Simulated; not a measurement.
# Sc4Co4O12, PBE +U: a self-consistent calculation at fixed positions

Program: an electronic-structure code (development build), plane waves with its own PAW datasets. The cell is a known structure type with other elements put in, at an estimated volume. It was generated, and needn't be a real material.

## Input

Lengths are in Å, energies in eV and positions fractional. Keys for the starting density, mixing and convergence are left out.

```yaml
crystal:
  lattice:
    - [0.0, 8.89728231, 0.0]
    - [-2.56842456, 1.48288336, 4.59183986]
    - [2.56842456, 1.48288336, 4.59183986]
  atoms:
    - { symbol: Sc, position: [0.39475, 0.81575, 0.81575] }
    - { symbol: Sc, position: [0.89475, 0.31575, 0.31575] }
    - { symbol: Sc, position: [0.14475, 0.56575, 0.56575] }
    - { symbol: Sc, position: [0.64475, 0.06575, 0.06575] }
    - { symbol: Co, position: [0.0, 0.0, 0.0] }
    - { symbol: Co, position: [0.5, 0.5, 0.5] }
    - { symbol: Co, position: [0.25, 0.25, 0.25] }
    - { symbol: Co, position: [0.75, 0.75, 0.75] }
    - { symbol: O, position: [0.10335, 0.29635, 0.01715] }
    - { symbol: O, position: [0.60335, 0.79635, 0.51715] }
    - { symbol: O, position: [0.30015, 0.82035, 0.49315] }
    - { symbol: O, position: [0.80015, 0.32035, 0.99315] }
    - { symbol: O, position: [0.43975, 0.35355, 0.95995] }
    - { symbol: O, position: [0.93975, 0.85355, 0.45995] }
    - { symbol: O, position: [0.18975, 0.70995, 0.10355] }
    - { symbol: O, position: [0.68975, 0.20995, 0.60355] }
    - { symbol: O, position: [0.35335, 0.26715, 0.54635] }
    - { symbol: O, position: [0.85335, 0.76715, 0.04635] }
    - { symbol: O, position: [0.05015, 0.24315, 0.57035] }
    - { symbol: O, position: [0.55015, 0.74315, 0.07035] }
kpoints:
  mp_grid: { grid: [2, 4, 4], shift: [0.0, 0.0, 0.0] }
magnetization:
  spin_polarized: true
scf:
  occupations: { method: gaussian, width: 0.0381 }
hamiltonian:
  pseudopotentials: { kind: paw }
  xc: pbe
  hubbard:
    projectors: all-electron-ortho-atomic
    sites: [{ species: Co, l: d, u_eff: 5.99 }]
basis:
  ecutwfc: 420
```

## Result

- Free energy: -35859.6771 eV per cell, -1792.9839 eV per atom (its zero depends on the PAW datasets)
- Energy extrapolated to zero smearing: -35859.6743 eV per cell
- Valence electrons: 184
- k-points at the start of the run: 20 (the crystal's symmetry wasn't imposed)
- Spin: collinear
- Total spin moment of the cell: about 8.0 μB

Electrons near each atom are the smooth valence density's integral over a sphere (radii in Å: Sc 1.40, Co 1.39, O 0.95). The spheres may overlap, only waves up to 11 Å⁻¹ are summed, and the values aren't ionic charges. The spin moments are the program's own, from other spheres that don't overlap.

| Atom | Electrons | Spin moment, μB |
|---|---|---|
| Sc 1 | 10.22 | 0.01 |
| Sc 2 | 10.22 | 0.01 |
| Sc 3 | 10.22 | 0.01 |
| Sc 4 | 10.22 | 0.01 |
| Co 5 | 16.93 | 2.21 |
| Co 6 | 16.93 | 2.21 |
| Co 7 | 16.93 | 2.21 |
| Co 8 | 16.93 | 2.21 |
| O 9 | 5.72 | -0.13 |
| O 10 | 5.72 | -0.13 |
| O 11 | 5.72 | -0.13 |
| O 12 | 5.72 | -0.13 |
| O 13 | 5.72 | -0.13 |
| O 14 | 5.72 | -0.13 |
| O 15 | 5.72 | -0.13 |
| O 16 | 5.72 | -0.13 |
| O 17 | 5.72 | -0.13 |
| O 18 | 5.72 | -0.13 |
| O 19 | 5.72 | -0.13 |
| O 20 | 5.72 | -0.13 |

Long-wave Fourier components of the smooth valence density, as its integral over the cell times exp(-iG·r), in electrons:

| h k l | d, Å | Re | Im |
|---|---|---|---|
| 2 1 1 | 3.737 | 32.7 | -20.0 |
| 1 0 -1 | 3.737 | 32.7 | 20.0 |
| 1 -1 0 | 3.737 | 32.7 | 20.0 |
| 1 1 2 | 2.723 | 53.7 | 18.7 |
| 1 2 1 | 2.723 | 53.7 | 18.7 |
| 2 -1 -1 | 2.723 | 53.7 | -18.7 |
| 0 1 -1 | 2.568 | 44.4 | 0.00 |
| 3 0 1 | 2.568 | 44.4 | 0.00 |
| 3 1 0 | 2.568 | 44.4 | 0.00 |
| 0 2 2 | 2.296 | 11.0 | 11.4 |
| 3 1 2 | 2.242 | -32.1 | 13.5 |
| 3 2 1 | 2.242 | 32.1 | -13.5 |
| 0 0 2 | 2.242 | 32.1 | -13.5 |
| 0 2 0 | 2.242 | -32.1 | 13.5 |

This state isn't known to be the ground state.
